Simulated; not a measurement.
# Ni2Fe4O8, PBE +U: a self-consistent calculation at fixed positions

Program: an electronic-structure code (development build), plane waves with its own PAW datasets. The cell is a known structure type with other elements put in, at an estimated volume. It was generated, and needn't be a real material.

## Input

Lengths are in Å, energies in eV and positions fractional. Keys for the starting density, mixing and convergence are left out.

```yaml
crystal:
  lattice:
    - [0.0, 4.04520837, 4.04520837]
    - [4.04520837, 0.0, 4.04520837]
    - [4.04520837, 4.04520837, 0.0]
  atoms:
    - { symbol: Ni, position: [0.125, 0.125, 0.125], spin: 2.0 }
    - { symbol: Ni, position: [0.875, 0.875, 0.875], spin: 2.0 }
    - { symbol: Fe, position: [0.5, 0.5, 0.5], spin: 4.0 }
    - { symbol: Fe, position: [0.0, 0.5, 0.5], spin: 4.0 }
    - { symbol: Fe, position: [0.5, 0.5, 0.0], spin: 4.0 }
    - { symbol: Fe, position: [0.5, 0.0, 0.5], spin: 4.0 }
    - { symbol: O, position: [0.2607, 0.2607, 0.2607] }
    - { symbol: O, position: [0.2821, 0.7393, 0.7393] }
    - { symbol: O, position: [0.2607, 0.2607, 0.7179] }
    - { symbol: O, position: [0.7393, 0.2821, 0.7393] }
    - { symbol: O, position: [0.7179, 0.2607, 0.2607] }
    - { symbol: O, position: [0.7393, 0.7393, 0.7393] }
    - { symbol: O, position: [0.2607, 0.7179, 0.2607] }
    - { symbol: O, position: [0.7393, 0.7393, 0.2821] }
kpoints:
  mp_grid: { grid: [4, 4, 4], shift: [0.0, 0.0, 0.0] }
magnetization:
  spin_polarized: true
scf:
  occupations: { method: fermi_dirac, width: 0.0138 }
hamiltonian:
  pseudopotentials: { kind: paw }
  xc: pbe
  hubbard:
    projectors: all-electron-ortho-atomic
    sites:
      - { species: Fe, l: d, u_eff: 6.07 }
      - { species: Ni, l: d, u_eff: 4.75 }
basis:
  ecutwfc: 420
```

## Result

- Free energy: -34121.0190 eV per cell, -2437.2156 eV per atom (its zero depends on the PAW datasets)
- Energy extrapolated to zero smearing: -34121.0190 eV per cell
- Valence electrons: 148
- k-points at the start of the run: 36 (the crystal's symmetry wasn't imposed)
- Spin: collinear
- Total spin moment of the cell: about 16.0 μB

Electrons near each atom are the smooth valence density's integral over a sphere (radii in Å: Ni 1.38, Fe 1.40, O 0.95). The spheres may overlap, only waves up to 11 Å⁻¹ are summed, and the values aren't ionic charges. The spin moments are the program's own, from other spheres that don't overlap.

| Atom | Electrons | Spin moment, μB |
|---|---|---|
| Ni 1 | 18.08 | -1.53 |
| Ni 2 | 18.08 | -1.53 |
| Fe 3 | 16.47 | 3.91 |
| Fe 4 | 16.47 | 3.91 |
| Fe 5 | 16.47 | 3.90 |
| Fe 6 | 16.47 | 3.90 |
| O 7 | 5.86 | 0.23 |
| O 8 | 5.86 | 0.23 |
| O 9 | 5.86 | 0.23 |
| O 10 | 5.86 | 0.23 |
| O 11 | 5.86 | 0.23 |
| O 12 | 5.86 | 0.23 |
| O 13 | 5.87 | 0.25 |
| O 14 | 5.87 | 0.25 |

Long-wave Fourier components of the smooth valence density, as its integral over the cell times exp(-iG·r), in electrons:

| h k l | d, Å | Re | Im |
|---|---|---|---|
| 0 0 1 | 4.671 | -9.03 | 0.01 |
| 0 1 0 | 4.671 | -9.03 | -0.01 |
| 1 0 0 | 4.671 | -9.00 | 0.00 |
| 1 1 1 | 4.671 | 9.00 | 0.00 |
| 0 1 1 | 4.045 | -0.04 | 0.00 |
| 0 1 -1 | 2.860 | 26.9 | -0.08 |
| 1 0 -1 | 2.860 | 26.9 | -0.04 |
| 1 1 2 | 2.860 | -26.9 | -0.04 |
| 1 2 1 | 2.860 | -26.9 | 0.04 |
| 1 -1 0 | 2.860 | 26.9 | 0.04 |
| 2 1 1 | 2.860 | -26.9 | 0.00 |
| 0 1 2 | 2.439 | -35.6 | -0.05 |
| 0 2 1 | 2.439 | -35.6 | 0.05 |
| 1 0 2 | 2.439 | -35.6 | -0.05 |

This state isn't known to be the ground state.
